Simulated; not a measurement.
# Th2Cl8, PBE0: a self-consistent calculation at fixed positions

Program: an electronic-structure code (development build), plane waves with its own PAW datasets. The cell is a known structure type with other elements put in, at an estimated volume. It was generated, and needn't be a real material.

## Input

Lengths are in Å, energies in eV and positions fractional. Keys for the starting density, mixing and convergence are left out.

```yaml
crystal:
  lattice:
    - [-4.282701, 4.282701, 3.818514]
    - [4.282701, -4.282701, 3.818514]
    - [4.282701, 4.282701, -3.818514]
  atoms:
    - { symbol: Th, position: [0.125, 0.875, 0.25] }
    - { symbol: Th, position: [0.875, 0.125, 0.75] }
    - { symbol: Cl, position: [0.357, 0.796, 0.561] }
    - { symbol: Cl, position: [0.796, 0.735, 0.439] }
    - { symbol: Cl, position: [0.735, 0.796, 0.939] }
    - { symbol: Cl, position: [0.796, 0.357, 0.061] }
    - { symbol: Cl, position: [0.643, 0.204, 0.439] }
    - { symbol: Cl, position: [0.204, 0.643, 0.939] }
    - { symbol: Cl, position: [0.265, 0.204, 0.061] }
    - { symbol: Cl, position: [0.204, 0.265, 0.561] }
kpoints:
  mp_grid: { grid: [2, 2, 2], shift: [0, 0, 0] }
magnetization:
  spin_polarized: false
scf:
  occupations: { method: fermi_dirac }
hamiltonian:
  pseudopotentials: { kind: paw }
  xc: pbe0
total_charge: 2
basis:
  ecutwfc: 420
```

## Result

The hybrid ran on the mesh above. Its free energy and density were then corrected to a 3×3×3 mesh, by adding the change that a PBE run showed between the two meshes.

- Free energy: -35135.2186 eV per cell, -3513.5219 eV per atom (its zero depends on the PAW datasets)
- Valence electrons: 78
- k-points at the start of the run: 4
- Spin: not polarised

Electrons near each atom are the smooth valence density's integral over a sphere (radii in Å: Th 1.40, Cl 1.28). The spheres may overlap, only waves up to 11 Å⁻¹ are summed, and the values aren't ionic charges.

| Atom | Electrons |
|---|---|
| Th 1 | 8.25 |
| Th 2 | 8.25 |
| Cl 3 | 6.11 |
| Cl 4 | 6.11 |
| Cl 5 | 6.11 |
| Cl 6 | 6.11 |
| Cl 7 | 6.11 |
| Cl 8 | 6.11 |
| Cl 9 | 6.11 |
| Cl 10 | 6.11 |

Long-wave Fourier components of the smooth valence density, as its integral over the cell times exp(-iG·r), in electrons:

| h k l | d, Å | Re | Im |
|---|---|---|---|
| 0 1 0 | 5.700 | 9.77 | 0.00 |
| 0 1 -1 | 5.700 | -9.77 | 0.00 |
| 1 0 0 | 5.700 | 9.77 | 0.00 |
| 1 0 -1 | 5.700 | 9.77 | 0.00 |
| 1 -1 -1 | 4.283 | 17.8 | 0.00 |
| 1 -1 1 | 4.283 | -17.8 | 0.00 |
| 2 -1 0 | 3.424 | 2.53 | 0.00 |
| 2 -1 -1 | 3.424 | -2.53 | 0.00 |
| 0 1 1 | 3.424 | -2.53 | 0.00 |
| 0 1 -2 | 3.424 | 2.53 | 0.00 |
| 1 0 1 | 3.424 | 2.53 | 0.00 |
| 1 0 -2 | 3.424 | 2.53 | 0.00 |
| 1 -2 0 | 3.424 | 2.53 | 0.00 |
| 1 -2 1 | 3.424 | 2.53 | 0.00 |

This state isn't known to be the ground state.
